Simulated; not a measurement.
# K2SnCl6, r2SCAN: a self-consistent calculation at fixed positions

Program: an electronic-structure code (development build), plane waves with its own PAW datasets. The cell is strained, with displaced atoms. It was generated, and needn't be a real material.

## Input

Lengths are in Å, energies in eV and positions fractional. Keys for the starting density, mixing and convergence are left out.

```yaml
crystal:
  lattice:
    - [-0.231879, 4.995594, 4.907034]
    - [4.727723, -0.100445, 4.7756]
    - [4.692224, 4.828661, -0.064946]
  atoms:
    - { symbol: K, position: [0.241917, 0.264235, 0.262257] }
    - { symbol: K, position: [0.728098, 0.768862, 0.737924] }
    - { symbol: Sn, position: [0.046415, 0.971601, 0.971834] }
    - { symbol: Cl, position: [0.732475, 0.240222, 0.241312] }
    - { symbol: Cl, position: [0.248407, 0.747097, 0.292161] }
    - { symbol: Cl, position: [0.234347, 0.77102, 0.790395] }
    - { symbol: Cl, position: [0.705453, 0.232463, 0.79423] }
    - { symbol: Cl, position: [0.235154, 0.235811, 0.778319] }
    - { symbol: Cl, position: [0.768158, 0.768688, 0.272447] }
kpoints:
  mp_grid: { grid: [3, 3, 3], shift: [0.5, 0.0, 0.5] }
magnetization:
  spin_polarized: false
scf:
  occupations: { method: fermi_dirac }
  lower_state_search: "off"
hamiltonian:
  pseudopotentials: { kind: paw }
  xc: r2scan
basis:
  ecutwfc: 500
```

## Result

- Free energy: -15635.0309 eV per cell, -1737.2257 eV per atom (its zero depends on the PAW datasets)
- Energy extrapolated to zero smearing: -15635.0309 eV per cell
- Valence electrons: 74
- k-points at the start of the run: 14
- Spin: not polarised

Electrons near each atom are the smooth valence density's integral over a sphere (radii in Å: K 1.40, Sn 1.40, Cl 1.28). The spheres may overlap, only waves up to 11 Å⁻¹ are summed, and the values aren't ionic charges.

| Atom | Electrons |
|---|---|
| K 1 | 7.79 |
| K 2 | 7.80 |
| Sn 3 | 13.08 |
| Cl 4 | 6.23 |
| Cl 5 | 6.23 |
| Cl 6 | 6.85 |
| Cl 7 | 6.22 |
| Cl 8 | 6.35 |
| Cl 9 | 6.29 |

Long-wave Fourier components of the smooth valence density, as the integral over the cell of the density times exp(-iG·r), in electrons:

| h k l | d, Å | Re | Im |
|---|---|---|---|
| 1 0 0 | 5.847 | 9.99 | -3.28 |
| 0 1 0 | 5.639 | 14.3 | 1.82 |
| 0 0 1 | 5.589 | 12.1 | 1.46 |
| 1 1 1 | 5.486 | 15.8 | 0.18 |
| 1 0 1 | 4.957 | 7.82 | -2.96 |
| 1 1 0 | 4.870 | 7.73 | 2.16 |
| 0 1 1 | 4.818 | 7.50 | 2.49 |
| 1 -1 0 | 3.552 | 10.7 | -3.84 |
| 1 0 -1 | 3.496 | 10.4 | -2.61 |
| 2 1 1 | 3.495 | 12.0 | 0.35 |
| 0 1 -1 | 3.454 | 12.2 | -4.65 |
| 1 1 2 | 3.365 | 11.9 | 2.99 |
| 1 2 1 | 3.359 | 12.1 | 2.92 |
| 2 0 1 | 3.044 | 11.2 | -3.33 |

This state isn't known to be the ground state.
